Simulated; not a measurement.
# Cu2CaS2, a composed functional: a self-consistent calculation at fixed positions

Program: an electronic-structure code (development build), plane waves with its own PAW datasets. The cell is strained, with displaced atoms. It was generated, and needn't be a real material.

## Input

Lengths are in Å, energies in eV and positions fractional. Keys for the starting density, mixing and convergence are left out.

```yaml
crystal:
  lattice:
    - [1.986388, 3.443505, 0.035353]
    - [-1.90266, 3.395165, 0.013248]
    - [0.036596, 0.046456, 6.637095]
  atoms:
    - { symbol: Cu, position: [0.343664, 0.34615, 0.349855], spin: 1.0 }
    - { symbol: Cu, position: [0.689177, 0.670457, 0.646461], spin: 1.0 }
    - { symbol: Ca, position: [0.065933, 0.996647, 0.992041] }
    - { symbol: S, position: [0.382372, 0.296156, 0.693902] }
    - { symbol: S, position: [0.710152, 0.61485, 0.258573] }
kpoints:
  mp_grid: { grid: [3, 3, 2], shift: [0, 0, 0] }
magnetization:
  spin_polarized: true
scf:
  occupations: { method: fermi_dirac }
hamiltonian:
  pseudopotentials: { kind: paw }
  xc: { preset: r2scan0, exx: 0.164 }
basis:
  ecutwfc: 500
```

## Result

The hybrid ran on the mesh above. Its free energy and density were then corrected to a 5×5×3 mesh, by adding the change that an r2SCAN run showed between the two meshes.

- Free energy: -16897.8202 eV per cell, -3379.5640 eV per atom (its zero depends on the PAW datasets)
- Valence electrons: 60
- k-points at the start of the run: 10
- Spin: collinear, with every site's spin moment under 0.01 μB

Electrons near each atom are the smooth valence density's integral over a sphere (radii in Å: Cu 1.40, Ca 1.40, S 1.32). The spheres may overlap, only waves up to 11 Å⁻¹ are summed, and the values aren't ionic charges.

| Atom | Electrons |
|---|---|
| Cu 1 | 18.80 |
| Cu 2 | 18.83 |
| Ca 3 | 8.43 |
| S 4 | 5.63 |
| S 5 | 5.55 |

Long-wave Fourier components of the smooth valence density, as its integral over the cell times exp(-iG·r), in electrons:

| h k l | d, Å | Re | Im |
|---|---|---|---|
| 0 0 1 | 6.636 | -14.8 | -0.14 |
| 1 1 0 | 3.418 | -12.7 | 0.05 |
| 1 0 0 | 3.416 | -11.9 | -0.04 |
| 0 1 0 | 3.345 | -13.2 | 0.04 |
| 0 0 2 | 3.318 | -8.36 | -1.30 |
| 1 0 1 | 3.058 | -2.30 | -1.57 |
| 1 1 1 | 3.056 | 30.0 | -6.78 |
| 1 1 -1 | 3.022 | -1.07 | -1.37 |
| 1 0 -1 | 3.017 | 30.2 | -4.09 |
| 0 1 -1 | 2.990 | 30.8 | -2.54 |
| 0 1 1 | 2.984 | -0.90 | 2.90 |
| 1 0 2 | 2.400 | 30.3 | -3.43 |
| 1 1 2 | 2.398 | -10.8 | 1.71 |
| 1 1 -2 | 2.365 | 28.9 | -6.62 |

This state isn't known to be the ground state.
